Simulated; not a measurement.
# KLaO2, PBE: a self-consistent calculation at fixed positions

Program: an electronic-structure code (development build), plane waves with its own PAW datasets. The cell is a slab in vacuum. It was generated, and needn't be a real material.

## Input

Lengths are in Å, energies in eV and positions fractional. Keys for the starting density, mixing and convergence are left out.

```yaml
crystal:
  lattice:
    - [3.727519, 0.0, 0.0]
    - [-2.032956, 3.197014, 0.0]
    - [0.0, 0.0, 22.43526418]
  atoms:
    - { symbol: K, position: [0.792559, 0.211914, 0.52835033] }
    - { symbol: La, position: [0.47309, 0.548274, 0.39614884] }
    - { symbol: O, position: [0.140074, 0.878917, 0.45472326] }
    - { symbol: O, position: [0.46218, 0.526353, 0.60385116] }
kpoints:
  mp_grid: { grid: [6, 6, 1], shift: [0.5, 0.5, 0.0] }
magnetization:
  spin_polarized: false
scf:
  occupations: { method: fermi_dirac }
hamiltonian:
  pseudopotentials: { kind: paw }
  xc: pbe
basis:
  ecutwfc: 420
```

## Result

- Free energy: -8920.4172 eV per cell, -2230.1043 eV per atom (its zero depends on the PAW datasets)
- Energy extrapolated to zero smearing: -8920.2349 eV per cell
- Valence electrons: 32
- k-points at the start of the run: 18
- Spin: not polarised

Electrons near each atom are the smooth valence density's integral over a sphere (radii in Å: K 1.40, La 1.40, O 0.95). The spheres may overlap, only waves up to 11 Å⁻¹ are summed, and the values aren't ionic charges.

| Atom | Electrons |
|---|---|
| K 1 | 7.91 |
| La 2 | 8.24 |
| O 3 | 5.58 |
| O 4 | 5.22 |

Long-wave Fourier components of the smooth valence density, as the integral over the cell of the density times exp(-iG·r), in electrons:

| h k l | d, Å | Re | Im |
|---|---|---|---|
| 0 0 1 | 22.435 | -27.7 | -2.87 |
| 0 0 2 | 11.218 | 17.1 | 4.10 |
| 0 0 3 | 7.478 | -5.01 | -3.35 |
| 0 0 4 | 5.609 | -3.71 | 1.60 |
| 0 0 5 | 4.487 | 6.91 | -0.05 |
| 0 0 6 | 3.739 | -5.32 | -0.71 |
| 1 -1 0 | 3.293 | 3.20 | 1.72 |
| 1 -1 1 | 3.259 | -3.24 | -1.67 |
| 1 -1 -1 | 3.259 | 0.11 | -0.46 |
| 0 0 7 | 3.205 | 1.51 | 0.88 |
| 0 1 0 | 3.197 | -3.94 | 0.13 |
| 0 1 1 | 3.165 | 4.46 | -0.62 |
| 0 1 -1 | 3.165 | 0.14 | 1.31 |
| 1 -1 2 | 3.160 | 0.76 | 0.61 |

This state isn't known to be the ground state.
